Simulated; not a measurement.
# Be2, r2SCAN: a self-consistent calculation at fixed positions

Program: an electronic-structure code (development build), plane waves with its own PAW datasets. The cell is strained, with displaced atoms. It was generated, and needn't be a real material.

## Input

Lengths are in Å, energies in eV and positions fractional. Keys for the starting density, mixing and convergence are left out.

```yaml
crystal:
  lattice:
    - [1.158496, 2.043528, 0.008395]
    - [-1.08178, 1.999235, -0.011159]
    - [0.030627, -0.002499, 3.659545]
  atoms:
    - { symbol: Be, position: [0.317575, 0.333457, 0.27101] }
    - { symbol: Be, position: [0.631826, 0.692512, 0.796651] }
kpoints:
  mp_grid: { grid: [9, 9, 5], shift: [0.0, 0.5, 0.0] }
magnetization:
  spin_polarized: false
scf:
  occupations: { method: fermi_dirac }
  lower_state_search: "off"
hamiltonian:
  pseudopotentials: { kind: paw }
  xc: r2scan
basis:
  ecutwfc: 500
```

## Result

- Free energy: -186.5636 eV per cell, -93.2818 eV per atom (its zero depends on the PAW datasets)
- Energy extrapolated to zero smearing: -186.5585 eV per cell
- Valence electrons: 4
- k-points at the start of the run: 203
- Spin: not polarised

Electrons near each atom are the smooth valence density's integral over a sphere (radii in Å: Be 1.31). The spheres may overlap, only waves up to 11 Å⁻¹ are summed, and the values aren't ionic charges.

| Atom | Electrons |
|---|---|
| Be 1 | 2.30 |
| Be 2 | 2.30 |

Long-wave Fourier components of the smooth valence density, as its integral over the cell times exp(-iG·r), in electrons:

| h k l | d, Å | Re | Im |
|---|---|---|---|
| 0 0 1 | 3.659 | 0.16 | -0.04 |
| 1 1 0 | 2.020 | -0.09 | -0.01 |
| 1 0 0 | 1.991 | -0.08 | -0.01 |
| 0 1 0 | 1.927 | -0.02 | 0.00 |
| 0 0 2 | 1.830 | 0.07 | -0.03 |
| 1 1 -1 | 1.770 | 0.08 | 0.02 |
| 1 1 1 | 1.767 | -0.09 | 0.01 |
| 1 0 1 | 1.760 | 0.08 | 0.00 |
| 1 0 -1 | 1.739 | -0.10 | -0.04 |
| 0 1 -1 | 1.716 | -0.11 | -0.01 |
| 0 1 1 | 1.694 | 0.11 | -0.03 |
| 1 1 -2 | 1.357 | -0.03 | -0.01 |
| 1 0 2 | 1.357 | -0.03 | 0.01 |
| 1 1 2 | 1.355 | -0.05 | 0.02 |

This state isn't known to be the ground state.
